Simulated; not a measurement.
# In10Co2Ho2Sn, a composed functional: a self-consistent calculation at fixed positions

Program: an electronic-structure code (development build), plane waves with its own PAW datasets. The cell is a crystal's, with a point defect. It was generated, and needn't be a real material.

## Input

Lengths are in Å, energies in eV and positions fractional. Keys for the starting density, mixing and convergence are left out.

```yaml
crystal:
  lattice:
    - [4.61974, 0.007802, -7.504382]
    - [0.013441, 4.621264, 0.00346]
    - [4.628896, 0.01908, 7.51]
  atoms:
    - { symbol: In, position: [0.349519, 0.478042, 0.651316] }
    - { symbol: In, position: [0.845143, 0.504666, 0.155858] }
    - { symbol: In, position: [0.116341, 0.010469, 0.403988] }
    - { symbol: In, position: [0.599765, 0.974122, 0.905273] }
    - { symbol: In, position: [0.160967, 0.500576, 0.848256] }
    - { symbol: In, position: [0.655128, 0.514609, 0.345858] }
    - { symbol: In, position: [0.407954, 0.982709, 0.104388] }
    - { symbol: In, position: [0.905293, 0.002908, 0.604403] }
    - { symbol: Co, position: [0.247552, 0.021121, 0.746332] }
    - { symbol: Co, position: [0.759719, 0.993451, 0.251642] }
    - { symbol: In, position: [0.247577, 0.510246, 0.258749] }
    - { symbol: In, position: [0.742066, 0.486013, 0.7506] }
    - { symbol: Ho, position: [0.995828, 0.999663, 0.007098] }
    - { symbol: Ho, position: [0.494971, 0.996487, 0.493643] }
    - { symbol: Sn, position: [0.080083, 0.554108, 0.525605] }
kpoints:
  mp_grid: { grid: [3, 4, 3], shift: [0.5, 0.0, 0.5] }
magnetization:
  spin_polarized: false
scf:
  occupations: { method: fermi_dirac, width: 0.0791 }
  lower_state_search: standard
hamiltonian:
  pseudopotentials: { kind: paw }
  xc: { exchange: r2scan, correlation: pbesol }
basis:
  ecutwfc: 500
```

## Result

- Free energy: -95202.0971 eV per cell, -6346.8065 eV per atom (its zero depends on the PAW datasets)
- Energy extrapolated to zero smearing: -95201.7879 eV per cell
- Valence electrons: 220
- k-points at the start of the run: 19
- Spin: not polarised

Electrons near each atom are the smooth valence density's integral over a sphere (radii in Å: In 1.40, Co 1.39, Ho 1.40, Sn 1.40). The spheres may overlap, only waves up to 11 Å⁻¹ are summed, and the values aren't ionic charges.

| Atom | Electrons |
|---|---|
| In 1 | 12.02 |
| In 2 | 11.58 |
| In 3 | 11.82 |
| In 4 | 11.49 |
| In 5 | 11.61 |
| In 6 | 11.51 |
| In 7 | 11.47 |
| In 8 | 11.56 |
| Co 9 | 16.73 |
| Co 10 | 16.61 |
| In 11 | 11.54 |
| In 12 | 11.48 |
| Ho 13 | 18.92 |
| Ho 14 | 18.97 |
| Sn 15 | 13.02 |

Long-wave Fourier components of the smooth valence density, as its integral over the cell times exp(-iG·r), in electrons:

| h k l | d, Å | Re | Im |
|---|---|---|---|
| 0 0 1 | 7.879 | -13.8 | 0.01 |
| 1 0 0 | 7.870 | 10.5 | -7.08 |
| 1 0 -1 | 7.507 | -13.5 | 8.27 |
| 1 0 1 | 4.624 | 35.2 | 9.24 |
| 0 1 0 | 4.621 | 33.3 | 4.12 |
| 1 0 -2 | 4.404 | 7.91 | 0.35 |
| 2 0 -1 | 4.399 | -7.04 | 8.25 |
| 0 1 1 | 3.996 | 14.2 | -3.30 |
| 1 1 0 | 3.992 | -9.12 | 4.38 |
| 1 -1 0 | 3.978 | -5.03 | 3.47 |
| 0 1 -1 | 3.976 | 4.44 | 2.29 |
| 0 0 2 | 3.939 | -7.41 | -3.14 |
| 1 -1 -1 | 3.938 | -4.94 | -0.21 |
| 2 0 0 | 3.935 | -12.7 | -6.91 |

This state isn't known to be the ground state.
